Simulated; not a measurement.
# RbO2, PBE: a self-consistent calculation at fixed positions

Program: an electronic-structure code (development build), plane waves with its own PAW datasets. The cell matches entry 1538157 of the Crystallography Open Database, at 1.032 times its volume per atom.

## Input

Lengths are in Å, energies in eV and positions fractional. Keys for the starting density, mixing and convergence are left out.

```yaml
crystal:
  lattice:
    - [0.0, 4.296443, 0.0]
    - [4.296443, 0.0, 0.0]
    - [2.148221, 2.148221, -3.558813]
  atoms:
    - { symbol: Rb, position: [0.0, 0.0, 0.0] }
    - { symbol: O, position: [0.405, 0.405, 0.19] }
    - { symbol: O, position: [0.595, 0.595, 0.81] }
kpoints:
  mp_grid: { grid: [5, 5, 5], shift: [0.0, 0.0, 0.0] }
magnetization:
  spin_polarized: false
scf:
  occupations: { method: fermi_dirac }
  lower_state_search: "off"
hamiltonian:
  pseudopotentials: { kind: paw }
  xc: pbe
basis:
  ecutwfc: 420
```

## Result

- Free energy: -4399.7253 eV per cell, -1466.5751 eV per atom (its zero depends on the PAW datasets)
- Energy extrapolated to zero smearing: -4399.6396 eV per cell
- Valence electrons: 21
- k-points at the start of the run: 18
- Spin: not polarised

Electrons near each atom are the smooth valence density's integral over a sphere (radii in Å: Rb 1.40, O 0.95). The spheres may overlap, only waves up to 11 Å⁻¹ are summed, and the values aren't ionic charges.

| Atom | Electrons |
|---|---|
| Rb 1 | 7.45 |
| O 2 | 5.69 |
| O 3 | 5.69 |

Long-wave Fourier components of the smooth valence density, as its integral over the cell times exp(-iG·r), in electrons:

| h k l | d, Å | Re | Im |
|---|---|---|---|
| 0 1 1 | 3.678 | -2.81 | 0.00 |
| 1 0 1 | 3.678 | -2.81 | 0.00 |
| 0 1 0 | 3.678 | -2.81 | 0.00 |
| 1 0 0 | 3.678 | -2.81 | 0.00 |
| 0 0 1 | 3.559 | 8.39 | 0.00 |
| 1 -1 0 | 3.038 | 13.0 | 0.00 |
| 1 1 1 | 3.038 | 13.0 | 0.00 |
| 1 1 2 | 2.311 | 5.13 | 0.00 |
| 1 -1 1 | 2.311 | 5.13 | 0.00 |
| 1 -1 -1 | 2.311 | 5.13 | 0.00 |
| 1 1 0 | 2.311 | 5.13 | 0.00 |
| 0 2 1 | 2.148 | 8.48 | 0.00 |
| 2 0 1 | 2.148 | 8.48 | 0.00 |
| 0 1 2 | 2.077 | 3.71 | 0.00 |

This state isn't known to be the ground state.
